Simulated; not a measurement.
# Mg4S2O10, PBE: a self-consistent calculation at fixed positions

Program: an electronic-structure code (development build), plane waves with its own PAW datasets. The cell is a known structure type with other elements put in, then strained and with its atoms displaced. It was generated, and needn't be a real material.

## Input

Lengths are in Å, energies in eV and positions fractional. Keys for the starting density, mixing and convergence are left out.

```yaml
crystal:
  lattice:
    - [4.725211, 3.170751, -0.003135]
    - [4.747607, -3.20396, -0.023042]
    - [-0.57592, -3.205566, -6.541211]
  atoms:
    - { symbol: Mg, position: [0.498421, 0.995523, 0.004017] }
    - { symbol: Mg, position: [0.975454, 0.512654, 0.004613] }
    - { symbol: Mg, position: [0.839799, 0.071499, 0.774722] }
    - { symbol: Mg, position: [0.13436, 0.942946, 0.210257] }
    - { symbol: S, position: [0.259145, 0.601602, 0.658192] }
    - { symbol: S, position: [0.718332, 0.388656, 0.333932] }
    - { symbol: O, position: [0.49254, 0.680712, 0.799933] }
    - { symbol: O, position: [0.53854, 0.310401, 0.230025] }
    - { symbol: O, position: [0.88014, 0.288186, 0.53974] }
    - { symbol: O, position: [0.16452, 0.679734, 0.447903] }
    - { symbol: O, position: [0.10877, 0.144748, 0.960717] }
    - { symbol: O, position: [0.871555, 0.825362, 0.02096] }
    - { symbol: O, position: [0.442251, 0.321108, 0.737127] }
    - { symbol: O, position: [0.934172, 0.317836, 0.228071] }
    - { symbol: O, position: [0.564921, 0.708324, 0.262346] }
    - { symbol: O, position: [0.038542, 0.669674, 0.763948] }
kpoints:
  mp_grid: { grid: [4, 4, 3], shift: [0.0, 0.5, 0.0] }
magnetization:
  spin_polarized: false
scf:
  occupations: { method: fermi_dirac }
  lower_state_search: "off"
hamiltonian:
  pseudopotentials: { kind: paw }
  xc: pbe
basis:
  ecutwfc: 420
```

## Result

- Free energy: -15177.5247 eV per cell, -948.5953 eV per atom (its zero depends on the PAW datasets)
- Energy extrapolated to zero smearing: -15177.5247 eV per cell
- Valence electrons: 112
- k-points at the start of the run: 24
- Spin: not polarised

Electrons near each atom are the smooth valence density's integral over a sphere (radii in Å: Mg 1.40, S 1.32, O 0.95). The spheres may overlap, only waves up to 11 Å⁻¹ are summed, and the values aren't ionic charges.

| Atom | Electrons |
|---|---|
| Mg 1 | 9.53 |
| Mg 2 | 10.34 |
| Mg 3 | 9.68 |
| Mg 4 | 9.72 |
| S 5 | 9.56 |
| S 6 | 10.46 |
| O 7 | 5.69 |
| O 8 | 6.13 |
| O 9 | 6.11 |
| O 10 | 6.09 |
| O 11 | 5.81 |
| O 12 | 5.88 |
| O 13 | 6.08 |
| O 14 | 5.90 |
| O 15 | 5.85 |
| O 16 | 5.79 |

Long-wave Fourier components of the smooth valence density, as its integral over the cell times exp(-iG·r), in electrons:

| h k l | d, Å | Re | Im |
|---|---|---|---|
| 0 0 1 | 6.533 | 20.1 | -0.34 |
| 0 1 0 | 4.988 | -1.50 | 0.37 |
| 1 0 -1 | 4.976 | 1.95 | 2.27 |
| 0 1 1 | 4.839 | 12.2 | 2.08 |
| 1 0 0 | 4.794 | 13.4 | 3.69 |
| 1 1 0 | 4.718 | 10.8 | -1.22 |
| 1 1 -1 | 3.993 | -2.37 | -1.51 |
| 1 1 1 | 3.677 | -38.6 | -3.46 |
| 1 0 -2 | 3.447 | 14.7 | 1.02 |
| 0 1 -1 | 3.439 | 13.7 | 3.16 |
| 0 1 2 | 3.295 | -1.01 | 1.18 |
| 1 0 1 | 3.271 | 3.30 | 2.39 |
| 0 0 2 | 3.266 | -11.1 | 0.61 |
| 1 -1 -1 | 3.187 | 18.2 | -5.11 |

This state isn't known to be the ground state.
